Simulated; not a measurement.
# Sc3SnB, PBE: a self-consistent calculation at fixed positions

Program: an electronic-structure code (development build), plane waves with its own PAW datasets. The cell is strained, with displaced atoms. It was generated, and needn't be a real material.

## Input

Lengths are in Å, energies in eV and positions fractional. Keys for the starting density, mixing and convergence are left out.

```yaml
crystal:
  lattice:
    - [4.555405, -0.022337, -0.01355]
    - [-0.022337, 4.545753, -0.008361]
    - [-0.01355, -0.008361, 4.596808]
  atoms:
    - { symbol: Sc, position: [0.999374, 0.506398, 0.495656] }
    - { symbol: Sc, position: [0.510926, 0.999825, 0.494704] }
    - { symbol: Sc, position: [0.49629, 0.49702, 0.998587] }
    - { symbol: Sn, position: [0.000613, 0.998549, 0.003247] }
    - { symbol: B, position: [0.502275, 0.504044, 0.505534] }
kpoints:
  mp_grid: { grid: [4, 4, 4], shift: [0.0, 0.5, 0.0] }
magnetization:
  spin_polarized: false
scf:
  occupations: { method: fermi_dirac }
  lower_state_search: "off"
hamiltonian:
  pseudopotentials: { kind: paw }
  xc: pbe
basis:
  ecutwfc: 420
```

## Result

- Free energy: -12590.5240 eV per cell, -2518.1048 eV per atom (its zero depends on the PAW datasets)
- Energy extrapolated to zero smearing: -12590.4976 eV per cell
- Valence electrons: 50
- k-points at the start of the run: 32
- Spin: not polarised

Electrons near each atom are the smooth valence density's integral over a sphere (radii in Å: Sc 1.40, Sn 1.40, B 1.15). The spheres may overlap, only waves up to 11 Å⁻¹ are summed, and the values aren't ionic charges.

| Atom | Electrons |
|---|---|
| Sc 1 | 9.69 |
| Sc 2 | 9.70 |
| Sc 3 | 9.67 |
| Sn 4 | 12.35 |
| B 5 | 3.03 |

Long-wave Fourier components of the smooth valence density, as its integral over the cell times exp(-iG·r), in electrons:

| h k l | d, Å | Re | Im |
|---|---|---|---|
| 0 0 1 | 4.597 | 0.09 | -0.57 |
| 1 0 0 | 4.555 | 0.11 | 0.41 |
| 0 1 0 | 4.546 | 0.10 | 0.35 |
| 1 0 -1 | 3.245 | 3.77 | -0.44 |
| 0 1 -1 | 3.238 | 3.78 | -0.03 |
| 1 -1 0 | 3.233 | 3.81 | 0.11 |
| 0 1 1 | 3.226 | 3.78 | -0.71 |
| 1 0 1 | 3.226 | 3.78 | -0.96 |
| 1 1 0 | 3.202 | 3.75 | 0.94 |
| 1 -1 -1 | 2.647 | 22.9 | -0.51 |
| 1 -1 1 | 2.643 | 22.9 | 0.06 |
| 1 1 -1 | 2.636 | 22.8 | -0.55 |
| 1 1 1 | 2.619 | 22.7 | 0.03 |
| 0 0 2 | 2.298 | 21.5 | 0.35 |

This state isn't known to be the ground state.
